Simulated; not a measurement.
# VC6Cs2Ag, a composed functional: a self-consistent calculation at fixed positions

Program: an electronic-structure code (development build), plane waves with its own PAW datasets. The cell is a known structure type with other elements put in, at an estimated volume. It was generated, and needn't be a real material.

## Input

Lengths are in Å, energies in eV and positions fractional. Keys for the starting density, mixing and convergence are left out.

```yaml
crystal:
  lattice:
    - [0.0, 4.37022, 4.37022]
    - [4.37022, 0.0, 4.37022]
    - [4.37022, 4.37022, 0.0]
  atoms:
    - { symbol: V, position: [0.0, 0.0, 0.0] }
    - { symbol: C, position: [0.79, 0.21, 0.21] }
    - { symbol: C, position: [0.21, 0.79, 0.21] }
    - { symbol: C, position: [0.21, 0.79, 0.79] }
    - { symbol: C, position: [0.79, 0.21, 0.79] }
    - { symbol: C, position: [0.21, 0.21, 0.79] }
    - { symbol: C, position: [0.79, 0.79, 0.21] }
    - { symbol: Cs, position: [0.25, 0.25, 0.25] }
    - { symbol: Cs, position: [0.75, 0.75, 0.75] }
    - { symbol: Ag, position: [0.5, 0.5, 0.5] }
kpoints:
  mp_grid: { grid: [2, 2, 2], shift: [0, 0, 0] }
magnetization:
  spin_polarized: false
scf:
  occupations: { method: gaussian, width: 0.0133 }
hamiltonian:
  pseudopotentials: { kind: paw }
  xc: { preset: r2scan0, exx: 0.094 }
basis:
  ecutwfc: 500
```

## Result

The hybrid ran on the mesh above. Its free energy and density were then corrected to a 4×4×4 mesh, by adding the change that an r2SCAN run showed between the two meshes.

- Free energy: -23376.9311 eV per cell, -2337.6931 eV per atom (its zero depends on the PAW datasets)
- Valence electrons: 74
- k-points at the start of the run: 3
- Spin: not polarised

Electrons near each atom are the smooth valence density's integral over a sphere (radii in Å: V 1.40, C 1.06, Cs 1.40, Ag 1.40). The spheres may overlap, only waves up to 11 Å⁻¹ are summed, and the values aren't ionic charges.

| Atom | Electrons |
|---|---|
| V 1 | 14.79 |
| C 2 | 3.38 |
| C 3 | 3.38 |
| C 4 | 3.38 |
| C 5 | 3.38 |
| C 6 | 3.38 |
| C 7 | 3.38 |
| Cs 8 | 6.75 |
| Cs 9 | 6.75 |
| Ag 10 | 17.93 |

Long-wave Fourier components of the smooth valence density, as its integral over the cell times exp(-iG·r), in electrons:

| h k l | d, Å | Re | Im |
|---|---|---|---|
| 1 1 1 | 5.046 | -0.49 | 0.00 |
| 0 0 1 | 5.046 | -0.49 | 0.00 |
| 0 1 0 | 5.046 | -0.49 | 0.00 |
| 1 0 0 | 5.046 | -0.49 | 0.00 |
| 0 1 1 | 4.370 | 22.4 | 0.00 |
| 1 0 1 | 4.370 | 22.4 | 0.00 |
| 1 1 0 | 4.370 | 22.4 | 0.00 |
| 0 1 -1 | 3.090 | 24.3 | 0.00 |
| 1 0 -1 | 3.090 | 24.3 | 0.00 |
| 1 1 2 | 3.090 | 24.3 | 0.00 |
| 1 2 1 | 3.090 | 24.3 | 0.00 |
| 1 -1 0 | 3.090 | 24.3 | 0.00 |
| 2 1 1 | 3.090 | 24.3 | 0.00 |
| 0 2 1 | 2.635 | -4.51 | 0.00 |

This state isn't known to be the ground state.
